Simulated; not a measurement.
# Hg2Se4Co, PBE: a self-consistent calculation at fixed positions

Program: an electronic-structure code (development build), plane waves with its own PAW datasets. The cell is a known structure type with other elements put in, at an estimated volume. It was generated, and needn't be a real material.

## Input

Lengths are in Å, energies in eV and positions fractional. Keys for the starting density, mixing and convergence are left out.

```yaml
crystal:
  lattice:
    - [0.0, 5.653188, 0.0]
    - [5.653188, 0.0, 0.0]
    - [2.826594, 2.826594, -5.654656]
  atoms:
    - { symbol: Hg, position: [0.5, 0.5, 0.0] }
    - { symbol: Hg, position: [0.25, 0.75, 0.5] }
    - { symbol: Se, position: [0.876, 0.3123, 0.7792] }
    - { symbol: Se, position: [0.6877, 0.6552, 0.2208] }
    - { symbol: Se, position: [0.3448, 0.9085, 0.7792] }
    - { symbol: Se, position: [0.0915, 0.124, 0.2208] }
    - { symbol: Co, position: [0.75, 0.25, 0.5] }
kpoints:
  mp_grid: { grid: [4, 4, 3], shift: [0.0, 0.0, 0.5] }
magnetization:
  spin_polarized: false
scf:
  occupations: { method: fermi_dirac, width: 0.0216 }
  lower_state_search: "off"
hamiltonian:
  pseudopotentials: { kind: paw }
  xc: pbe
basis:
  ecutwfc: 420
```

## Result

- Free energy: -54628.7046 eV per cell, -7804.1007 eV per atom (its zero depends on the PAW datasets)
- Energy extrapolated to zero smearing: -54628.6997 eV per cell
- Valence electrons: 121
- k-points at the start of the run: 26
- Spin: not polarised

Electrons near each atom are the smooth valence density's integral over a sphere (radii in Å: Hg 1.40, Se 1.40, Co 1.39). The spheres may overlap, only waves up to 11 Å⁻¹ are summed, and the values aren't ionic charges.

| Atom | Electrons |
|---|---|
| Hg 1 | 18.70 |
| Hg 2 | 18.55 |
| Se 3 | 14.90 |
| Se 4 | 14.90 |
| Se 5 | 14.90 |
| Se 6 | 14.90 |
| Co 7 | 16.34 |

Long-wave Fourier components of the smooth valence density, as its integral over the cell times exp(-iG·r), in electrons:

| h k l | d, Å | Re | Im |
|---|---|---|---|
| 0 0 1 | 5.655 | -5.11 | 0.00 |
| 0 1 0 | 5.057 | -8.27 | -1.91 |
| 0 1 1 | 5.057 | -8.27 | 1.91 |
| 1 0 0 | 5.057 | -8.27 | 1.91 |
| 1 0 1 | 5.057 | -8.27 | -1.91 |
| 1 1 1 | 3.997 | -12.6 | 0.00 |
| 1 -1 0 | 3.997 | -12.6 | 0.00 |
| 1 1 0 | 3.264 | 39.9 | -42.6 |
| 1 1 2 | 3.264 | 39.9 | 42.6 |
| 1 -1 1 | 3.264 | 39.9 | -42.6 |
| 1 -1 -1 | 3.264 | 39.9 | 42.6 |
| 0 1 2 | 3.136 | -17.2 | 4.04 |
| 0 1 -1 | 3.136 | -17.2 | -4.04 |
| 1 0 2 | 3.136 | -17.2 | -4.04 |

This state isn't known to be the ground state.
